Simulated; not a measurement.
# CaMgC2O5, r2SCAN: a self-consistent calculation at fixed positions

Program: an electronic-structure code (development build), plane waves with its own PAW datasets. The cell is a crystal's, with a point defect. It was generated, and needn't be a real material.

## Input

Lengths are in Å, energies in eV and positions fractional. Keys for the starting density, mixing and convergence are left out.

```yaml
crystal:
  lattice:
    - [2.391214, 4.168589, 0.066383]
    - [-2.331902, 4.134345, 0.059599]
    - [-0.012235, -2.686851, 5.596533]
  atoms:
    - { symbol: Ca, position: [0.023927, 0.983618, 0.002321] }
    - { symbol: Mg, position: [0.500096, 0.517529, 0.505511] }
    - { symbol: C, position: [0.24175, 0.239932, 0.733558] }
    - { symbol: C, position: [0.772404, 0.767605, 0.291154] }
    - { symbol: O, position: [0.290573, 0.493086, 0.74722] }
    - { symbol: O, position: [0.939641, 0.27851, 0.720374] }
    - { symbol: O, position: [0.476009, 0.07513, 0.264016] }
    - { symbol: O, position: [0.722428, 0.513786, 0.276542] }
    - { symbol: O, position: [0.031557, 0.723703, 0.27084] }
kpoints:
  mp_grid: { grid: [5, 5, 3], shift: [0.5, 0.5, 0.0] }
magnetization:
  spin_polarized: false
scf:
  occupations: { method: fermi_dirac }
  lower_state_search: "off"
hamiltonian:
  pseudopotentials: { kind: paw }
  xc: r2scan
basis:
  ecutwfc: 500
```

## Result

- Free energy: -7098.4105 eV per cell, -788.7123 eV per atom (its zero depends on the PAW datasets)
- Energy extrapolated to zero smearing: -7098.4105 eV per cell
- Valence electrons: 58
- k-points at the start of the run: 38
- Spin: not polarised

Electrons near each atom are the smooth valence density's integral over a sphere (radii in Å: Ca 1.40, Mg 1.40, C 1.06, O 0.95). The spheres may overlap, only waves up to 11 Å⁻¹ are summed, and the values aren't ionic charges.

| Atom | Electrons |
|---|---|
| Ca 1 | 8.42 |
| Mg 2 | 9.30 |
| C 3 | 4.80 |
| C 4 | 5.76 |
| O 5 | 5.96 |
| O 6 | 5.92 |
| O 7 | 5.82 |
| O 8 | 5.97 |
| O 9 | 6.14 |

Long-wave Fourier components of the smooth valence density, as its integral over the cell times exp(-iG·r), in electrons:

| h k l | d, Å | Re | Im |
|---|---|---|---|
| 0 0 1 | 5.637 | -5.11 | -5.15 |
| 1 0 0 | 4.028 | 1.71 | -1.03 |
| 1 1 -1 | 4.003 | -2.52 | -4.87 |
| 0 1 0 | 3.977 | -7.79 | -0.80 |
| 1 1 0 | 3.769 | 7.10 | 0.64 |
| 1 0 -1 | 3.687 | 2.09 | -5.76 |
| 0 1 -1 | 3.657 | 1.91 | 4.73 |
| 1 0 1 | 2.979 | 21.1 | 1.21 |
| 0 1 1 | 2.954 | 24.1 | -4.37 |
| 1 1 -2 | 2.919 | 19.6 | -0.88 |
| 0 0 2 | 2.818 | -12.4 | 1.48 |
| 1 1 1 | 2.660 | 1.05 | 6.12 |
| 1 0 -2 | 2.595 | -1.88 | 0.49 |
| 0 1 -2 | 2.588 | 6.84 | 3.10 |

This state isn't known to be the ground state.
